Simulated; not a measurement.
# O8Cd4Sn2, r2SCAN: a self-consistent calculation at fixed positions

Program: an electronic-structure code (development build), plane waves with its own PAW datasets. The cell is a slab in vacuum. It was generated, and needn't be a real material.

## Input

Lengths are in Å, energies in eV and positions fractional. Keys for the starting density, mixing and convergence are left out.

```yaml
crystal:
  lattice:
    - [5.366284, 0.0, 0.0]
    - [-0.500662, -10.166406, 0.0]
    - [0.0, 0.0, 18.71914125]
  atoms:
    - { symbol: O, position: [0.632992, 0.309176, 0.54591934] }
    - { symbol: O, position: [0.379576, 0.70227, 0.53612906] }
    - { symbol: O, position: [0.114153, 0.189999, 0.54224287] }
    - { symbol: O, position: [0.867798, 0.804474, 0.53923098] }
    - { symbol: Cd, position: [0.973093, 0.320848, 0.45511245] }
    - { symbol: Cd, position: [0.072844, 0.687513, 0.45822747] }
    - { symbol: Cd, position: [0.451443, 0.183547, 0.45408066] }
    - { symbol: Cd, position: [0.586699, 0.824399, 0.45848937] }
    - { symbol: Sn, position: [0.002639, 0.006536, 0.54366533] }
    - { symbol: Sn, position: [0.511636, 0.5006, 0.54333304] }
    - { symbol: O, position: [0.778492, 0.04718, 0.45903118] }
    - { symbol: O, position: [0.226155, 0.947584, 0.45573065] }
    - { symbol: O, position: [0.281201, 0.44711, 0.4556368] }
    - { symbol: O, position: [0.689845, 0.551918, 0.4545188] }
kpoints:
  mp_grid: { grid: [4, 2, 1], shift: [0.0, 0.0, 0.0] }
magnetization:
  spin_polarized: false
scf:
  occupations: { method: fermi_dirac }
  lower_state_search: "off"
hamiltonian:
  pseudopotentials: { kind: paw }
  xc: r2scan
efield:
  axis: 3
  dipole_correction: true
  amplitude: 0.182
basis:
  ecutwfc: 500
```

## Result

- Free energy: -49684.8434 eV per cell, -3548.9174 eV per atom (its zero depends on the PAW datasets)
- Energy extrapolated to zero smearing: -49684.7988 eV per cell
- Valence electrons: 156
- k-points at the start of the run: 6
- Spin: not polarised

Electrons near each atom are the smooth valence density's integral over a sphere (radii in Å: O 0.95, Cd 1.40, Sn 1.40). The spheres may overlap, only waves up to 11 Å⁻¹ are summed, and the values aren't ionic charges.

| Atom | Electrons |
|---|---|
| O 1 | 5.50 |
| O 2 | 5.53 |
| O 3 | 5.61 |
| O 4 | 5.55 |
| Cd 5 | 18.67 |
| Cd 6 | 18.57 |
| Cd 7 | 18.50 |
| Cd 8 | 18.67 |
| Sn 9 | 12.44 |
| Sn 10 | 12.34 |
| O 11 | 5.58 |
| O 12 | 5.52 |
| O 13 | 5.59 |
| O 14 | 5.57 |

Long-wave Fourier components of the smooth valence density, as its integral over the cell times exp(-iG·r), in electrons:

| h k l | d, Å | Re | Im |
|---|---|---|---|
| 0 0 1 | 18.719 | -149 | -14.3 |
| 0 1 0 | 10.166 | 1.13 | -0.11 |
| 0 0 2 | 9.360 | 128 | 26.8 |
| 0 1 1 | 8.934 | -1.28 | -0.25 |
| 0 1 -1 | 8.934 | -0.97 | -0.19 |
| 0 1 2 | 6.886 | 1.33 | 1.19 |
| 0 1 -2 | 6.886 | 0.86 | 1.06 |
| 0 0 3 | 6.240 | -96.9 | -36.0 |
| 1 0 0 | 5.360 | 0.13 | 0.12 |
| 0 1 3 | 5.318 | -1.25 | -2.49 |
| 0 1 -3 | 5.318 | -0.83 | -2.26 |
| 1 0 1 | 5.153 | -1.17 | 0.09 |
| 1 0 -1 | 5.153 | 0.85 | -0.32 |
| 0 2 0 | 5.083 | -21.5 | 2.01 |

This state isn't known to be the ground state.
